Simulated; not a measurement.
# OSbCa3, a composed functional: a self-consistent calculation at fixed positions

Program: an electronic-structure code (development build), plane waves with its own PAW datasets. The cell is a known structure type with other elements put in, then strained and with its atoms displaced. It was generated, and needn't be a real material.

## Input

Lengths are in Å, energies in eV and positions fractional. Keys for the starting density, mixing and convergence are left out.

```yaml
crystal:
  lattice:
    - [4.819742, 0.071782, 0.00949]
    - [0.071782, 4.762918, -0.007132]
    - [0.00949, -0.007132, 4.727259]
  atoms:
    - { symbol: O, position: [0.507629, 0.552831, 0.50248] }
    - { symbol: Sb, position: [0.992317, 0.976224, 0.013251] }
    - { symbol: Ca, position: [0.032752, 0.490029, 0.505248] }
    - { symbol: Ca, position: [0.517709, 0.052161, 0.476394] }
    - { symbol: Ca, position: [0.451686, 0.490717, 0.008978] }
kpoints:
  mp_grid: { grid: [4, 4, 4], shift: [0.0, 0.5, 0.5] }
magnetization:
  spin_polarized: false
scf:
  occupations: { method: cold, width: 0.1392 }
  lower_state_search: "off"
hamiltonian:
  pseudopotentials: { kind: paw }
  xc: { exchange: r2scan, correlation: pbe }
basis:
  ecutwfc: 500
```

## Result

- Free energy: -12538.1917 eV per cell, -2507.6383 eV per atom (its zero depends on the PAW datasets)
- Energy extrapolated to zero smearing: -12538.1895 eV per cell
- Valence electrons: 51
- k-points at the start of the run: 32
- Spin: not polarised

Electrons near each atom are the smooth valence density's integral over a sphere (radii in Å: O 0.95, Sb 1.40, Ca 1.40). The spheres may overlap, only waves up to 11 Å⁻¹ are summed, and the values aren't ionic charges.

| Atom | Electrons |
|---|---|
| O 1 | 5.71 |
| Sb 2 | 13.21 |
| Ca 3 | 8.55 |
| Ca 4 | 8.56 |
| Ca 5 | 8.56 |

Long-wave Fourier components of the smooth valence density, as its integral over the cell times exp(-iG·r), in electrons:

| h k l | d, Å | Re | Im |
|---|---|---|---|
| 1 0 0 | 4.818 | -0.76 | -2.15 |
| 0 1 0 | 4.761 | -1.17 | 0.26 |
| 0 0 1 | 4.727 | -0.94 | -2.22 |
| 1 1 0 | 3.439 | 8.32 | 5.84 |
| 1 0 1 | 3.381 | 8.88 | -0.49 |
| 1 0 -1 | 3.368 | 8.71 | -1.57 |
| 0 1 -1 | 3.360 | 8.72 | 3.39 |
| 0 1 1 | 3.349 | 8.26 | 0.21 |
| 1 -1 0 | 3.337 | 8.40 | 2.20 |
| 1 1 1 | 2.782 | 19.4 | 1.77 |
| 1 1 -1 | 2.780 | 18.2 | 2.48 |
| 1 -1 1 | 2.733 | 18.6 | -1.36 |
| 1 -1 -1 | 2.720 | 19.0 | -0.73 |
| 2 0 0 | 2.409 | 23.5 | 0.09 |

This state isn't known to be the ground state.
